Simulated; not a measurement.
# Cl3Ni3, a composed functional: a self-consistent calculation at fixed positions

Program: an electronic-structure code (development build), plane waves with its own PAW datasets. The cell is a known structure type with other elements put in, at an estimated volume. It was generated, and needn't be a real material.

## Input

Lengths are in Å, energies in eV and positions fractional. Keys for the starting density, mixing and convergence are left out.

```yaml
crystal:
  lattice:
    - [5.05168947, 2.91659955, 1.11880329]
    - [-5.05168947, 2.91659955, 1.11880329]
    - [0.0, -5.833188, 1.11880329]
  atoms:
    - { symbol: Cl, position: [0.714, 0.36, 0.714] }
    - { symbol: Cl, position: [0.714, 0.714, 0.36] }
    - { symbol: Cl, position: [0.36, 0.714, 0.714] }
    - { symbol: Ni, position: [0.0, 0.264, 0.0], spin: 2.0 }
    - { symbol: Ni, position: [0.0, 0.0, 0.264], spin: -2.0 }
    - { symbol: Ni, position: [0.264, 0.0, 0.0], spin: 2.0 }
kpoints:
  mp_grid: { grid: [4, 4, 4], shift: [0, 0, 0] }
magnetization:
  spin_polarized: true
scf:
  occupations: { method: methfessel_paxton, width: 0.0314 }
hamiltonian:
  pseudopotentials: { kind: paw }
  xc:
    exchange: pbe
    correlation: pbe
    exx: [{ coeff: 0.372, omega: 1.053 }, { coeff: 0.102 }]
basis:
  ecutwfc: 420
```

## Result

The hybrid ran on the mesh above. Its free energy and density were then corrected to a 6×6×6 mesh, by adding the change that a PBE run showed between the two meshes.

- Free energy: -20756.3605 eV per cell, -3459.3934 eV per atom (its zero depends on the PAW datasets)
- Valence electrons: 75
- k-points at the start of the run: 24
- Spin: collinear
- Total spin moment of the cell: about 1.0 μB

Electrons near each atom are the smooth valence density's integral over a sphere (radii in Å: Cl 1.28, Ni 1.38). The spheres may overlap, only waves up to 11 Å⁻¹ are summed, and the values aren't ionic charges. The spin moments are the program's own, from other spheres that don't overlap.

| Atom | Electrons | Spin moment, μB |
|---|---|---|
| Cl 1 | 6.35 | 0.00 |
| Cl 2 | 6.35 | 0.05 |
| Cl 3 | 6.35 | 0.00 |
| Ni 4 | 17.39 | 0.98 |
| Ni 5 | 17.39 | -0.99 |
| Ni 6 | 17.39 | 0.98 |

Long-wave Fourier components of the smooth valence density, as its integral over the cell times exp(-iG·r), in electrons:

| h k l | d, Å | Re | Im |
|---|---|---|---|
| 0 1 -1 | 5.052 | 12.1 | 0.00 |
| 1 0 -1 | 5.052 | 12.1 | 0.00 |
| 1 -1 0 | 5.052 | 12.1 | 0.00 |
| 0 1 0 | 3.134 | 22.6 | -9.50 |
| 1 0 0 | 3.134 | 22.6 | -9.50 |
| 0 0 1 | 3.134 | 22.7 | -9.51 |
| 1 1 -2 | 2.917 | -20.4 | -20.6 |
| 1 -2 1 | 2.917 | -20.4 | -20.6 |
| 2 -1 -1 | 2.917 | -20.4 | 20.6 |
| 1 1 -1 | 2.663 | -4.37 | -18.5 |
| 1 -1 1 | 2.663 | -4.36 | -18.5 |
| 1 -1 -1 | 2.663 | -4.36 | 18.5 |
| 0 2 -2 | 2.526 | -10.7 | 0.00 |
| 2 0 -2 | 2.526 | -10.7 | 0.00 |

This state isn't known to be the ground state.
